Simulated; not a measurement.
# ZnAs, PBEsol with spin-orbit coupling: a self-consistent calculation at fixed positions

Program: an electronic-structure code (development build), plane waves with its own PAW datasets. The cell is a known structure type with other elements put in, at an estimated volume. It was generated, and needn't be a real material.

## Input

Lengths are in Å, energies in eV and positions fractional. Keys for the starting density, mixing and convergence are left out.

```yaml
crystal:
  lattice:
    - [0.0, 2.570722, 2.570722]
    - [2.570722, 0.0, 2.570722]
    - [2.570722, 2.570722, 0.0]
  atoms:
    - { symbol: Zn, position: [0.0, 0.0, 0.0] }
    - { symbol: As, position: [0.5, 0.5, 0.5] }
kpoints:
  mp_grid: { grid: [6, 6, 6], shift: [0.0, 0.0, 0.0] }
magnetization:
  noncollinear: true
  spin_orbit: true
scf:
  occupations: { method: fermi_dirac, width: 0.0372 }
hamiltonian:
  pseudopotentials: { kind: paw_fr }
  xc: pbesol
basis:
  ecutwfc: 420
```

## Result

- Free energy: -8093.9519 eV per cell, -4046.9760 eV per atom (its zero depends on the PAW datasets)
- Energy extrapolated to zero smearing: -8093.9470 eV per cell
- Valence electrons: 27
- k-points at the start of the run: 16
- Spin: spinor wavefunctions, with every site's spin moment under 0.01 μB

Electrons near each atom are the smooth valence density's integral over a sphere (radii in Å: Zn 1.40, As 1.40). The spheres may overlap, only waves up to 11 Å⁻¹ are summed, and the values aren't ionic charges.

| Atom | Electrons |
|---|---|
| Zn 1 | 11.40 |
| As 2 | 14.14 |

Long-wave Fourier components of the smooth valence density, as its integral over the cell times exp(-iG·r), in electrons:

| h k l | d, Å | Re | Im |
|---|---|---|---|
| 0 0 1 | 2.968 | -1.62 | 0.00 |
| 0 1 0 | 2.968 | -1.62 | 0.00 |
| 1 0 0 | 2.968 | -1.62 | 0.00 |
| 1 1 1 | 2.968 | -1.62 | 0.00 |
| 0 1 1 | 2.571 | 16.6 | 0.00 |
| 1 0 1 | 2.571 | 16.6 | 0.00 |
| 1 1 0 | 2.571 | 16.6 | 0.00 |
| 0 1 -1 | 1.818 | 12.3 | 0.00 |
| 1 0 -1 | 1.818 | 12.3 | 0.00 |
| 1 1 2 | 1.818 | 12.3 | 0.00 |
| 1 2 1 | 1.818 | 12.3 | 0.00 |
| 1 -1 0 | 1.818 | 12.3 | 0.00 |
| 2 1 1 | 1.818 | 12.3 | 0.00 |
| 0 1 2 | 1.550 | -0.30 | 0.00 |

This state isn't known to be the ground state.
